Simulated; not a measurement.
# Lu2Si2Au2, PBE: a self-consistent calculation at fixed positions

Program: an electronic-structure code (development build), plane waves with its own PAW datasets. The cell matches entry 1510227 of the Crystallography Open Database, at 0.981 times its volume per atom.

## Input

Lengths are in Å, energies in eV and positions fractional. Keys for the starting density, mixing and convergence are left out.

```yaml
crystal:
  lattice:
    - [2.120062, 3.672055, 0.0]
    - [-2.120062, 3.672055, 0.0]
    - [0.0, 0.0, 7.10596]
  atoms:
    - { symbol: Lu, position: [0.0, 0.0, 0.0] }
    - { symbol: Lu, position: [0.0, 0.0, 0.5] }
    - { symbol: Si, position: [0.3333, 0.3334, 0.295] }
    - { symbol: Si, position: [0.3334, 0.3333, 0.705] }
    - { symbol: Au, position: [0.6667, 0.6666, 0.222] }
    - { symbol: Au, position: [0.6666, 0.6667, 0.778] }
kpoints:
  mp_grid: { grid: [5, 5, 3], shift: [0.0, 0.0, 0.5] }
magnetization:
  spin_polarized: false
scf:
  occupations: { method: fermi_dirac }
  lower_state_search: "off"
hamiltonian:
  pseudopotentials: { kind: paw }
  xc: pbe
basis:
  ecutwfc: 420
```

## Result

- Free energy: -57039.5981 eV per cell, -9506.5997 eV per atom (its zero depends on the PAW datasets)
- Energy extrapolated to zero smearing: -57039.5788 eV per cell
- Valence electrons: 96
- k-points at the start of the run: 24
- Spin: not polarised

Electrons near each atom are the smooth valence density's integral over a sphere (radii in Å: Lu 1.40, Si 1.40, Au 1.40). The spheres may overlap, only waves up to 11 Å⁻¹ are summed, and the values aren't ionic charges.

| Atom | Electrons |
|---|---|
| Lu 1 | 22.93 |
| Lu 2 | 23.02 |
| Si 3 | 3.59 |
| Si 4 | 3.59 |
| Au 5 | 18.14 |
| Au 6 | 18.14 |

Long-wave Fourier components of the smooth valence density, as the integral over the cell of the density times exp(-iG·r), in electrons:

| h k l | d, Å | Re | Im |
|---|---|---|---|
| 0 0 1 | 7.106 | 4.24 | 0.00 |
| 0 1 0 | 3.672 | 22.8 | 20.6 |
| 1 0 0 | 3.672 | 22.8 | 20.6 |
| 1 1 0 | 3.672 | 22.8 | -20.6 |
| 0 0 2 | 3.553 | 9.91 | 0.00 |
| 0 1 1 | 3.262 | -1.82 | 4.50 |
| 0 1 -1 | 3.262 | -1.82 | 4.49 |
| 1 0 1 | 3.262 | -1.82 | 4.49 |
| 1 0 -1 | 3.262 | -1.82 | 4.50 |
| 1 1 1 | 3.262 | -1.82 | -4.49 |
| 1 1 -1 | 3.262 | -1.82 | -4.49 |
| 0 1 2 | 2.553 | 40.6 | -15.2 |
| 0 1 -2 | 2.553 | 40.7 | -15.2 |
| 1 0 2 | 2.553 | 40.7 | -15.2 |

This state isn't known to be the ground state.
